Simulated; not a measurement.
# ZnRb2Se2O6, PBE with spin-orbit coupling: a self-consistent calculation at fixed positions

Program: an electronic-structure code (development build), plane waves with its own PAW datasets. The cell is a known structure type with other elements put in, at an estimated volume. It was generated, and needn't be a real material.

## Input

Lengths are in Å, energies in eV and positions fractional. Keys for the starting density, mixing and convergence are left out.

```yaml
crystal:
  lattice:
    - [5.730243, 0.0, 0.0]
    - [-2.865122, 4.96254, 0.0]
    - [-2.865122, 1.65418, 6.533302]
  atoms:
    - { symbol: Zn, position: [0.0, 0.0, 0.0] }
    - { symbol: Rb, position: [0.8038, 0.1962, 0.4113] }
    - { symbol: Rb, position: [0.1962, 0.8038, 0.5887] }
    - { symbol: Se, position: [0.62695, 0.37305, 0.88075] }
    - { symbol: Se, position: [0.37305, 0.62695, 0.11925] }
    - { symbol: O, position: [0.74441, 0.25559, 0.77203] }
    - { symbol: O, position: [0.74441, 0.71679, 0.77203] }
    - { symbol: O, position: [0.28321, 0.25559, 0.77203] }
    - { symbol: O, position: [0.25559, 0.74441, 0.22797] }
    - { symbol: O, position: [0.71679, 0.74441, 0.22797] }
    - { symbol: O, position: [0.25559, 0.28321, 0.22797] }
kpoints:
  mp_grid: { grid: [4, 4, 3], shift: [0.0, 0.0, 0.0] }
magnetization:
  noncollinear: true
  spin_orbit: true
scf:
  occupations: { method: methfessel_paxton, width: 0.1665 }
hamiltonian:
  pseudopotentials: { kind: paw_fr }
  xc: pbe
basis:
  ecutwfc: 420
```

## Result

- Free energy: -24196.7403 eV per cell, -2199.7037 eV per atom (its zero depends on the PAW datasets)
- Energy extrapolated to zero smearing: -24196.7403 eV per cell
- Valence electrons: 98
- k-points at the start of the run: 17
- Spin: spinor wavefunctions, with every site's spin moment under 0.01 μB

Electrons near each atom are the smooth valence density's integral over a sphere (radii in Å: Zn 1.40, Rb 1.40, Se 1.40, O 0.95). The spheres may overlap, only waves up to 11 Å⁻¹ are summed, and the values aren't ionic charges.

| Atom | Electrons |
|---|---|
| Zn 1 | 10.80 |
| Rb 2 | 7.48 |
| Rb 3 | 7.48 |
| Se 4 | 17.04 |
| Se 5 | 17.04 |
| O 6 | 5.75 |
| O 7 | 5.75 |
| O 8 | 5.75 |
| O 9 | 5.75 |
| O 10 | 5.75 |
| O 11 | 5.75 |

Long-wave Fourier components of the smooth valence density, as its integral over the cell times exp(-iG·r), in electrons:

| h k l | d, Å | Re | Im |
|---|---|---|---|
| 0 0 1 | 6.533 | 24.0 | 0.00 |
| 1 0 0 | 4.811 | -7.17 | 0.00 |
| 0 1 0 | 4.811 | -7.17 | 0.00 |
| 1 -1 -1 | 4.811 | -7.19 | 0.00 |
| 1 0 -1 | 4.427 | 10.1 | 0.00 |
| 0 1 1 | 4.427 | 10.1 | 0.00 |
| 1 -1 0 | 4.427 | 10.0 | 0.00 |
| 1 0 1 | 3.487 | -22.1 | 0.00 |
| 0 1 -1 | 3.487 | -22.1 | 0.00 |
| 1 -1 -2 | 3.487 | -22.1 | 0.00 |
| 0 0 2 | 3.267 | -12.6 | 0.00 |
| 0 1 2 | 3.076 | 36.0 | 0.00 |
| 1 0 -2 | 3.076 | 36.0 | 0.00 |
| 1 -1 1 | 3.076 | 36.0 | 0.00 |

This state isn't known to be the ground state.
